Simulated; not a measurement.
# Y4Pd4Sn4, r2SCAN: a self-consistent calculation at fixed positions

Program: an electronic-structure code (development build), plane waves with its own PAW datasets. The cell is a known structure type with other elements put in, at an estimated volume. It was generated, and needn't be a real material.

## Input

Lengths are in Å, energies in eV and positions fractional. Keys for the starting density, mixing and convergence are left out.

```yaml
crystal:
  lattice:
    - [6.27266299, 0.0, 0.0]
    - [0.0, 6.22699614, 0.0]
    - [-2.50759372, 0.0, 7.12068544]
  atoms:
    - { symbol: "Y", position: [0.31761, 0.13482, 0.11322] }
    - { symbol: "Y", position: [0.18239, 0.63482, 0.38678] }
    - { symbol: "Y", position: [0.68239, 0.86518, 0.88678] }
    - { symbol: "Y", position: [0.81761, 0.36518, 0.61322] }
    - { symbol: Pd, position: [0.92589, 0.10156, 0.314] }
    - { symbol: Pd, position: [0.57411, 0.60156, 0.186] }
    - { symbol: Pd, position: [0.07411, 0.89844, 0.686] }
    - { symbol: Pd, position: [0.42589, 0.39844, 0.814] }
    - { symbol: Sn, position: [0.31759, 0.13233, 0.55401] }
    - { symbol: Sn, position: [0.18241, 0.63233, 0.94599] }
    - { symbol: Sn, position: [0.68241, 0.86767, 0.44599] }
    - { symbol: Sn, position: [0.81759, 0.36767, 0.05401] }
kpoints:
  mp_grid: { grid: [3, 3, 3], shift: [0.5, 0.0, 0.0] }
magnetization:
  spin_polarized: false
scf:
  occupations: { method: fermi_dirac }
  lower_state_search: "off"
hamiltonian:
  pseudopotentials: { kind: paw }
  xc: r2scan
basis:
  ecutwfc: 500
```

## Result

- Free energy: -67545.3936 eV per cell, -5628.7828 eV per atom (its zero depends on the PAW datasets)
- Energy extrapolated to zero smearing: -67545.2558 eV per cell
- Valence electrons: 172
- k-points at the start of the run: 10
- Spin: not polarised

Electrons near each atom are the smooth valence density's integral over a sphere (radii in Å: Y 1.40, Pd 1.40, Sn 1.40). The spheres may overlap, only waves up to 11 Å⁻¹ are summed, and the values aren't ionic charges.

| Atom | Electrons |
|---|---|
| Y 1 | 8.72 |
| Y 2 | 8.72 |
| Y 3 | 8.72 |
| Y 4 | 8.72 |
| Pd 5 | 17.55 |
| Pd 6 | 17.55 |
| Pd 7 | 17.55 |
| Pd 8 | 17.55 |
| Sn 9 | 12.56 |
| Sn 10 | 12.56 |
| Sn 11 | 12.56 |
| Sn 12 | 12.56 |

Long-wave Fourier components of the smooth valence density, as its integral over the cell times exp(-iG·r), in electrons:

| h k l | d, Å | Re | Im |
|---|---|---|---|
| 1 0 -1 | 5.545 | -34.5 | 0.00 |
| 0 1 1 | 4.688 | -31.2 | 0.00 |
| 0 1 -1 | 4.688 | -31.2 | 0.00 |
| 1 1 0 | 4.289 | 22.1 | 0.00 |
| 1 -1 0 | 4.289 | 22.1 | 0.00 |
| 1 1 -1 | 4.141 | 32.0 | 0.00 |
| 1 -1 -1 | 4.141 | -32.0 | 0.00 |
| 1 0 1 | 3.951 | 6.81 | 0.00 |
| 0 0 2 | 3.560 | -3.96 | 0.00 |
| 1 1 1 | 3.336 | -18.4 | 0.00 |
| 1 -1 1 | 3.336 | 18.4 | 0.00 |
| 1 1 -2 | 3.136 | 6.36 | 0.00 |
| 1 -1 -2 | 3.136 | 6.36 | 0.00 |
| 0 2 0 | 3.114 | 8.02 | 0.00 |

This state isn't known to be the ground state.
